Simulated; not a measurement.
# Dy2Cs2Se6Zn2, r2SCAN +U: a self-consistent calculation at fixed positions

Program: an electronic-structure code (development build), plane waves with its own PAW datasets. The cell matches entry 4317672 of the Crystallography Open Database, at 0.974 times its volume per atom.

## Input

Lengths are in Å, energies in eV and positions fractional. Keys for the starting density, mixing and convergence are left out.

```yaml
crystal:
  lattice:
    - [4.091516, 0.0, 0.0]
    - [2.045758, -7.813446, 0.0]
    - [0.0, 0.0, -10.813052]
  atoms:
    - { symbol: Dy, position: [0.0, 0.0, 0.0] }
    - { symbol: Dy, position: [0.0, 0.0, 0.5] }
    - { symbol: Cs, position: [0.74096, 0.51808, 0.75] }
    - { symbol: Cs, position: [0.25904, 0.48192, 0.25] }
    - { symbol: Se, position: [0.38134, 0.23732, 0.94178] }
    - { symbol: Se, position: [0.61866, 0.76268, 0.44178] }
    - { symbol: Se, position: [0.61866, 0.76268, 0.05822] }
    - { symbol: Se, position: [0.38134, 0.23732, 0.55822] }
    - { symbol: Se, position: [0.05468, 0.89064, 0.75] }
    - { symbol: Se, position: [0.94532, 0.10936, 0.25] }
    - { symbol: Zn, position: [0.4601, 0.0798, 0.75] }
    - { symbol: Zn, position: [0.5399, 0.9202, 0.25] }
kpoints:
  mp_grid: { grid: [5, 3, 2], shift: [0.5, 0.5, 0.5] }
magnetization:
  spin_polarized: false
scf:
  occupations: { method: fermi_dirac }
hamiltonian:
  pseudopotentials: { kind: paw }
  xc: r2scan
  hubbard:
    projectors: all-electron-ortho-atomic
    sites: [{ species: Dy, l: f, u_eff: 2.31 }]
basis:
  ecutwfc: 500
```

## Result

- Free energy: -72135.8334 eV per cell, -6011.3195 eV per atom (its zero depends on the PAW datasets)
- Energy extrapolated to zero smearing: -72135.6953 eV per cell
- Valence electrons: 178
- k-points at the start of the run: 15 (the crystal's symmetry wasn't imposed)
- Spin: not polarised

Electrons near each atom are the smooth valence density's integral over a sphere (radii in Å: Dy 1.40, Cs 1.40, Se 1.40, Zn 1.40). The spheres may overlap, only waves up to 11 Å⁻¹ are summed, and the values aren't ionic charges.

| Atom | Electrons |
|---|---|
| Dy 1 | 17.76 |
| Dy 2 | 17.75 |
| Cs 3 | 6.68 |
| Cs 4 | 6.68 |
| Se 5 | 15.16 |
| Se 6 | 15.16 |
| Se 7 | 15.16 |
| Se 8 | 15.16 |
| Se 9 | 15.19 |
| Se 10 | 15.19 |
| Zn 11 | 11.39 |
| Zn 12 | 11.39 |

Eigenvalues of the Hubbard occupation matrices (for one spin):

- Dy 1 4f: 0.05 0.07 0.52 1.00 1.00 1.00 1.00
- Dy 2 4f: 0.04 0.06 0.54 1.00 1.00 1.00 1.00

Long-wave Fourier components of the smooth valence density, as its integral over the cell times exp(-iG·r), in electrons:

| h k l | d, Å | Re | Im |
|---|---|---|---|
| 0 1 0 | 7.813 | 69.5 | 0.00 |
| 0 1 1 | 6.333 | 11.3 | 0.00 |
| 0 1 -1 | 6.333 | -11.3 | 0.00 |
| 0 0 2 | 5.407 | 14.2 | 0.00 |
| 0 1 2 | 4.446 | 6.70 | 0.00 |
| 0 1 -2 | 4.446 | 6.69 | 0.00 |
| 1 0 0 | 3.958 | -2.91 | 0.00 |
| 1 1 0 | 3.958 | -2.91 | 0.00 |
| 0 2 0 | 3.907 | 3.25 | 0.00 |
| 1 0 1 | 3.717 | 16.5 | 0.00 |
| 1 0 -1 | 3.717 | -16.4 | 0.00 |
| 1 1 1 | 3.717 | -16.4 | 0.00 |
| 1 1 -1 | 3.717 | 16.5 | 0.00 |
| 0 2 1 | 3.674 | -3.83 | 0.00 |

This state isn't known to be the ground state.
